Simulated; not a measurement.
# Cu3SrH4, CAM-B3LYP: a self-consistent calculation at fixed positions

Program: an electronic-structure code (development build), plane waves with its own PAW datasets. The cell is a known structure type with other elements put in, at an estimated volume. It was generated, and needn't be a real material.

## Input

Lengths are in Å, energies in eV and positions fractional. Keys for the starting density, mixing and convergence are left out.

```yaml
crystal:
  lattice:
    - [0.0, 5.372617, 0.0]
    - [5.362849, -2.686309, 0.0]
    - [0.0, 0.0, -3.829211]
  atoms:
    - { symbol: Cu, position: [0.2521, 0.5042, 0.0] }
    - { symbol: Cu, position: [0.7479, 0.4958, 0.0] }
    - { symbol: Sr, position: [0.5, 0.0, 0.0] }
    - { symbol: H, position: [0.3721, 0.2528, 0.0] }
    - { symbol: H, position: [0.6279, 0.7472, 0.0] }
    - { symbol: H, position: [0.8807, 0.2528, 0.0] }
    - { symbol: H, position: [0.1193, 0.7472, 0.0] }
    - { symbol: Cu, position: [0.0, 0.0, 0.0] }
kpoints:
  mp_grid: { grid: [3, 2, 3], shift: [0, 0, 0] }
magnetization:
  spin_polarized: false
scf:
  occupations: { method: fermi_dirac, width: 0.0228 }
hamiltonian:
  pseudopotentials: { kind: paw }
  xc: cam_b3lyp
basis:
  ecutwfc: 420
```

## Result

The hybrid ran on the mesh above. Its free energy and density were then corrected to a 4×4×5 mesh, by adding the change that a BLYP run showed between the two meshes.

- Free energy: -23519.3012 eV per cell, -2939.9127 eV per atom (its zero depends on the PAW datasets)
- Valence electrons: 71
- k-points at the start of the run: 8
- Spin: not polarised

Electrons near each atom are the smooth valence density's integral over a sphere (radii in Å: Cu 1.40, Sr 1.40, H 0.66). The spheres may overlap, only waves up to 11 Å⁻¹ are summed, and the values aren't ionic charges.

| Atom | Electrons |
|---|---|
| Cu 1 | 18.52 |
| Cu 2 | 18.52 |
| Sr 3 | 8.57 |
| H 4 | 0.71 |
| H 5 | 0.71 |
| H 6 | 0.71 |
| H 7 | 0.71 |
| Cu 8 | 18.62 |

Long-wave Fourier components of the smooth valence density, as its integral over the cell times exp(-iG·r), in electrons:

| h k l | d, Å | Re | Im |
|---|---|---|---|
| 0 1 0 | 5.363 | -10.0 | 0.00 |
| 1 -1 0 | 4.804 | 9.71 | 0.00 |
| 1 0 0 | 4.804 | 9.71 | 0.00 |
| 0 0 1 | 3.829 | 57.6 | 0.00 |
| 0 1 1 | 3.116 | -9.81 | 0.00 |
| 0 1 -1 | 3.116 | -9.81 | 0.00 |
| 1 0 1 | 2.994 | 9.40 | 0.00 |
| 1 0 -1 | 2.994 | 9.40 | 0.00 |
| 1 -1 1 | 2.994 | 9.40 | 0.00 |
| 1 -1 -1 | 2.994 | 9.40 | 0.00 |
| 1 -2 0 | 2.976 | 11.3 | 0.00 |
| 1 1 0 | 2.976 | 11.2 | 0.00 |
| 2 -1 0 | 2.686 | 42.8 | 0.00 |
| 0 2 0 | 2.681 | 42.6 | 0.00 |

This state isn't known to be the ground state.
